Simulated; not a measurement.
# S4Bi4Cl4, PBE: a self-consistent calculation at fixed positions

Program: an electronic-structure code (development build), plane waves with its own PAW datasets. The cell is strained, with displaced atoms. It was generated, and needn't be a real material.

## Input

Lengths are in Å, energies in eV and positions fractional. Keys for the starting density, mixing and convergence are left out.

```yaml
crystal:
  lattice:
    - [7.84577, 0.065007, -0.153467]
    - [0.033511, 3.977563, 0.071502]
    - [-0.197843, 0.178814, 10.015866]
  atoms:
    - { symbol: S, position: [0.80956, 0.240922, 0.961754] }
    - { symbol: S, position: [0.68447, 0.733092, 0.445672] }
    - { symbol: S, position: [0.316943, 0.296041, 0.554062] }
    - { symbol: S, position: [0.190163, 0.723298, 0.057703] }
    - { symbol: Bi, position: [0.110309, 0.263038, 0.858365] }
    - { symbol: Bi, position: [0.352429, 0.783207, 0.374195] }
    - { symbol: Bi, position: [0.631507, 0.236633, 0.660939] }
    - { symbol: Bi, position: [0.860824, 0.741491, 0.136031] }
    - { symbol: Cl, position: [0.513115, 0.339806, 0.183075] }
    - { symbol: Cl, position: [0.940969, 0.667373, 0.71195] }
    - { symbol: Cl, position: [0.039928, 0.18916, 0.32974] }
    - { symbol: Cl, position: [0.462499, 0.74192, 0.802556] }
kpoints:
  mp_grid: { grid: [3, 5, 2], shift: [0.5, 0.0, 0.0] }
magnetization:
  spin_polarized: false
scf:
  occupations: { method: cold, width: 0.0306 }
  lower_state_search: "off"
hamiltonian:
  pseudopotentials: { kind: paw }
  xc: pbe
basis:
  ecutwfc: 420
```

## Result

- Free energy: -57518.8611 eV per cell, -4793.2384 eV per atom (its zero depends on the PAW datasets)
- Energy extrapolated to zero smearing: -57518.8611 eV per cell
- Valence electrons: 112
- k-points at the start of the run: 16
- Spin: not polarised

Electrons near each atom are the smooth valence density's integral over a sphere (radii in Å: S 1.32, Bi 1.40, Cl 1.28). The spheres may overlap, only waves up to 11 Å⁻¹ are summed, and the values aren't ionic charges.

| Atom | Electrons |
|---|---|
| S 1 | 5.32 |
| S 2 | 5.16 |
| S 3 | 5.28 |
| S 4 | 5.17 |
| Bi 5 | 12.67 |
| Bi 6 | 12.61 |
| Bi 7 | 12.58 |
| Bi 8 | 12.60 |
| Cl 9 | 6.16 |
| Cl 10 | 6.27 |
| Cl 11 | 6.17 |
| Cl 12 | 6.19 |

Long-wave Fourier components of the smooth valence density, as its integral over the cell times exp(-iG·r), in electrons:

| h k l | d, Å | Re | Im |
|---|---|---|---|
| 0 0 1 | 10.005 | 0.90 | 2.28 |
| 1 0 0 | 7.840 | 0.85 | 0.61 |
| 1 0 -1 | 6.294 | 22.7 | 3.81 |
| 1 0 1 | 6.055 | 16.8 | 3.00 |
| 0 0 2 | 5.003 | -10.4 | 1.51 |
| 1 0 -2 | 4.295 | -22.7 | -6.53 |
| 1 0 2 | 4.143 | 24.0 | 1.03 |
| 0 1 0 | 3.975 | -3.71 | 0.29 |
| 2 0 0 | 3.920 | 2.61 | 1.81 |
| 0 1 1 | 3.741 | 15.2 | -3.10 |
| 2 0 -1 | 3.700 | -15.7 | -4.00 |
| 0 1 -1 | 3.649 | -20.9 | 1.97 |
| 2 0 1 | 3.602 | 20.0 | 3.07 |
| 1 1 0 | 3.571 | 0.15 | -2.29 |

This state isn't known to be the ground state.
